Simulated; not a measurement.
# Co2Re4, PBE: a self-consistent calculation at fixed positions

Program: an electronic-structure code (development build), plane waves with its own PAW datasets. The cell is a known structure type with other elements put in, then strained and with its atoms displaced. It was generated, and needn't be a real material.

## Input

Lengths are in Å, energies in eV and positions fractional. Keys for the starting density, mixing and convergence are left out.

```yaml
crystal:
  lattice:
    - [-0.058955, 4.45952, 4.265015]
    - [4.501115, -0.118903, 4.324963]
    - [4.412883, 4.431235, -0.03067]
  atoms:
    - { symbol: Co, position: [0.053078, 0.938633, 0.985406] }
    - { symbol: Co, position: [0.174686, 0.360283, 0.287831] }
    - { symbol: Re, position: [0.553926, 0.679258, 0.572257] }
    - { symbol: Re, position: [0.130195, 0.674691, 0.583941] }
    - { symbol: Re, position: [0.686978, 0.702793, 0.065846] }
    - { symbol: Re, position: [0.714087, 0.033514, 0.600814] }
kpoints:
  mp_grid: { grid: [4, 4, 4], shift: [0.0, 0.5, 0.0] }
magnetization:
  spin_polarized: false
scf:
  occupations: { method: fermi_dirac }
  lower_state_search: "off"
hamiltonian:
  pseudopotentials: { kind: paw }
  xc: pbe
basis:
  ecutwfc: 420
```

## Result

- Free energy: -53706.4971 eV per cell, -8951.0828 eV per atom (its zero depends on the PAW datasets)
- Energy extrapolated to zero smearing: -53706.1854 eV per cell
- Valence electrons: 94
- k-points at the start of the run: 32
- Spin: not polarised

Electrons near each atom are the smooth valence density's integral over a sphere (radii in Å: Co 1.39, Re 1.40). The spheres may overlap, only waves up to 11 Å⁻¹ are summed, and the values aren't ionic charges.

| Atom | Electrons |
|---|---|
| Co 1 | 15.76 |
| Co 2 | 15.73 |
| Re 3 | 13.14 |
| Re 4 | 13.25 |
| Re 5 | 13.13 |
| Re 6 | 13.26 |

Long-wave Fourier components of the smooth valence density, as its integral over the cell times exp(-iG·r), in electrons:

| h k l | d, Å | Re | Im |
|---|---|---|---|
| 0 1 0 | 5.218 | 2.03 | 24.8 |
| 1 0 0 | 5.123 | 10.8 | -0.48 |
| 0 0 1 | 5.085 | -8.18 | 0.20 |
| 1 1 1 | 5.038 | -1.79 | 6.37 |
| 1 0 1 | 4.502 | 1.05 | -3.00 |
| 0 1 1 | 4.485 | -2.60 | 15.5 |
| 1 1 0 | 4.310 | -3.47 | 7.31 |
| 1 -1 0 | 3.231 | 17.6 | 16.1 |
| 0 1 -1 | 3.146 | 24.3 | -9.13 |
| 1 1 2 | 3.127 | 24.2 | -6.04 |
| 1 2 1 | 3.117 | 13.9 | -22.3 |
| 1 0 -1 | 3.098 | 21.8 | 6.76 |
| 2 1 1 | 3.082 | 24.5 | -17.4 |
| 1 -1 1 | 2.745 | 24.6 | -27.9 |

This state isn't known to be the ground state.
